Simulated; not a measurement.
# Cd6Pb4, PBE: a self-consistent calculation at fixed positions

Program: an electronic-structure code (development build), plane waves with its own PAW datasets. The cell is a known structure type with other elements put in, then strained and with its atoms displaced. It was generated, and needn't be a real material.

## Input

Lengths are in Å, energies in eV and positions fractional. Keys for the starting density, mixing and convergence are left out.

```yaml
crystal:
  lattice:
    - [6.225533, 0.04754, -0.063985]
    - [0.04754, 6.525948, -0.119412]
    - [-0.063985, -0.119412, 6.981914]
  atoms:
    - { symbol: Cd, position: [0.008693, 0.479904, 0.494132] }
    - { symbol: Cd, position: [0.035019, 0.528644, 0.041684] }
    - { symbol: Cd, position: [0.478261, 0.013777, 0.540526] }
    - { symbol: Cd, position: [0.033343, 0.017664, 0.509811] }
    - { symbol: Cd, position: [0.506498, 0.950024, 0.998642] }
    - { symbol: Cd, position: [0.468756, 0.495314, 0.00558] }
    - { symbol: Pb, position: [0.274699, 0.234463, 0.276276] }
    - { symbol: Pb, position: [0.30191, 0.711724, 0.768044] }
    - { symbol: Pb, position: [0.738491, 0.761574, 0.214375] }
    - { symbol: Pb, position: [0.755784, 0.266129, 0.747815] }
kpoints:
  mp_grid: { grid: [3, 3, 3], shift: [0.5, 0.0, 0.5] }
magnetization:
  spin_polarized: false
scf:
  occupations: { method: fermi_dirac }
  lower_state_search: "off"
hamiltonian:
  pseudopotentials: { kind: paw }
  xc: pbe
basis:
  ecutwfc: 420
```

## Result

- Free energy: -97145.7023 eV per cell, -9714.5702 eV per atom (its zero depends on the PAW datasets)
- Energy extrapolated to zero smearing: -97145.6418 eV per cell
- Valence electrons: 176
- k-points at the start of the run: 14
- Spin: not polarised

Electrons near each atom are the smooth valence density's integral over a sphere (radii in Å: Cd 1.40, Pb 1.40). The spheres may overlap, only waves up to 11 Å⁻¹ are summed, and the values aren't ionic charges.

| Atom | Electrons |
|---|---|
| Cd 1 | 18.78 |
| Cd 2 | 18.86 |
| Cd 3 | 18.88 |
| Cd 4 | 18.80 |
| Cd 5 | 19.03 |
| Cd 6 | 19.04 |
| Pb 7 | 12.23 |
| Pb 8 | 12.34 |
| Pb 9 | 12.27 |
| Pb 10 | 12.12 |

Long-wave Fourier components of the smooth valence density, as its integral over the cell times exp(-iG·r), in electrons:

| h k l | d, Å | Re | Im |
|---|---|---|---|
| 0 0 1 | 6.978 | 1.91 | 0.22 |
| 0 1 0 | 6.522 | -2.66 | 2.20 |
| 1 0 0 | 6.224 | -6.36 | -13.1 |
| 0 1 -1 | 4.851 | -34.7 | 13.0 |
| 1 0 -1 | 4.689 | -33.5 | 11.4 |
| 0 1 1 | 4.683 | -31.6 | 23.7 |
| 1 0 1 | 4.601 | -35.2 | -4.91 |
| 1 1 0 | 4.536 | -32.4 | -3.22 |
| 1 -1 0 | 4.471 | -30.2 | 10.5 |
| 1 1 -1 | 3.871 | -2.24 | -25.7 |
| 1 -1 1 | 3.782 | -3.97 | -21.7 |
| 1 -1 -1 | 3.747 | 4.05 | 44.9 |
| 1 1 1 | 3.738 | 7.15 | 47.9 |
| 0 0 2 | 3.489 | 51.3 | -15.3 |

This state isn't known to be the ground state.
